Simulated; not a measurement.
# Au4Pr4Ge4, r2SCAN: a self-consistent calculation at fixed positions

Program: an electronic-structure code (development build), plane waves with its own PAW datasets. The cell is a known structure type with other elements put in, then strained and with its atoms displaced. It was generated, and needn't be a real material.

## Input

Lengths are in Å, energies in eV and positions fractional. Keys for the starting density, mixing and convergence are left out.

```yaml
crystal:
  lattice:
    - [2.323406, 3.829377, 0.023756]
    - [-2.102982, 3.702115, -0.05957]
    - [0.296233, -0.073511, 15.599341]
  atoms:
    - { symbol: Au, position: [0.310993, 0.385575, 0.143451] }
    - { symbol: Au, position: [0.66969, 0.64942, 0.659901] }
    - { symbol: Au, position: [0.317821, 0.342586, 0.355934] }
    - { symbol: Au, position: [0.66061, 0.645264, 0.846369] }
    - { symbol: Pr, position: [0.052957, 0.990923, 0.993171] }
    - { symbol: Pr, position: [0.992355, 0.024546, 0.503372] }
    - { symbol: Ge, position: [0.328786, 0.362759, 0.602683] }
    - { symbol: Ge, position: [0.671814, 0.667723, 0.117198] }
    - { symbol: Ge, position: [0.318013, 0.37134, 0.889147] }
    - { symbol: Ge, position: [0.629051, 0.655319, 0.396002] }
    - { symbol: Pr, position: [0.016798, 0.020348, 0.240461] }
    - { symbol: Pr, position: [0.956162, 0.006367, 0.758805] }
kpoints:
  mp_grid: { grid: [5, 5, 2], shift: [0.5, 0.0, 0.5] }
magnetization:
  spin_polarized: false
scf:
  occupations: { method: fermi_dirac }
  lower_state_search: standard
hamiltonian:
  pseudopotentials: { kind: paw }
  xc: r2scan
basis:
  ecutwfc: 500
```

## Result

- Free energy: -97663.7635 eV per cell, -8138.6470 eV per atom (its zero depends on the PAW datasets)
- Energy extrapolated to zero smearing: -97663.1688 eV per cell
- Valence electrons: 184
- k-points at the start of the run: 25
- Spin: not polarised

Electrons near each atom are the smooth valence density's integral over a sphere (radii in Å: Au 1.40, Pr 1.40, Ge 1.40). The spheres may overlap, only waves up to 11 Å⁻¹ are summed, and the values aren't ionic charges.

| Atom | Electrons |
|---|---|
| Au 1 | 18.15 |
| Au 2 | 18.06 |
| Au 3 | 18.03 |
| Au 4 | 18.18 |
| Pr 5 | 10.42 |
| Pr 6 | 10.41 |
| Ge 7 | 13.07 |
| Ge 8 | 13.20 |
| Ge 9 | 13.26 |
| Ge 10 | 13.14 |
| Pr 11 | 10.47 |
| Pr 12 | 10.54 |

Long-wave Fourier components of the smooth valence density, as its integral over the cell times exp(-iG·r), in electrons:

| h k l | d, Å | Re | Im |
|---|---|---|---|
| 0 0 1 | 15.590 | 0.92 | 2.09 |
| 0 0 2 | 7.795 | -11.1 | 0.81 |
| 0 0 3 | 5.197 | -7.20 | -4.76 |
| 1 0 0 | 3.910 | -18.7 | -4.58 |
| 0 0 4 | 3.898 | -54.9 | 3.56 |
| 1 0 1 | 3.818 | -16.4 | -2.77 |
| 1 0 -1 | 3.768 | 22.2 | -0.91 |
| 1 1 0 | 3.761 | -10.3 | -3.15 |
| 0 1 0 | 3.716 | -31.8 | 1.88 |
| 1 1 -1 | 3.665 | -11.7 | -1.08 |
| 1 1 1 | 3.647 | 12.2 | 1.65 |
| 0 1 -1 | 3.646 | 12.5 | 4.51 |
| 0 1 1 | 3.585 | -13.5 | 2.59 |
| 1 0 2 | 3.535 | 5.16 | -10.3 |

This state isn't known to be the ground state.
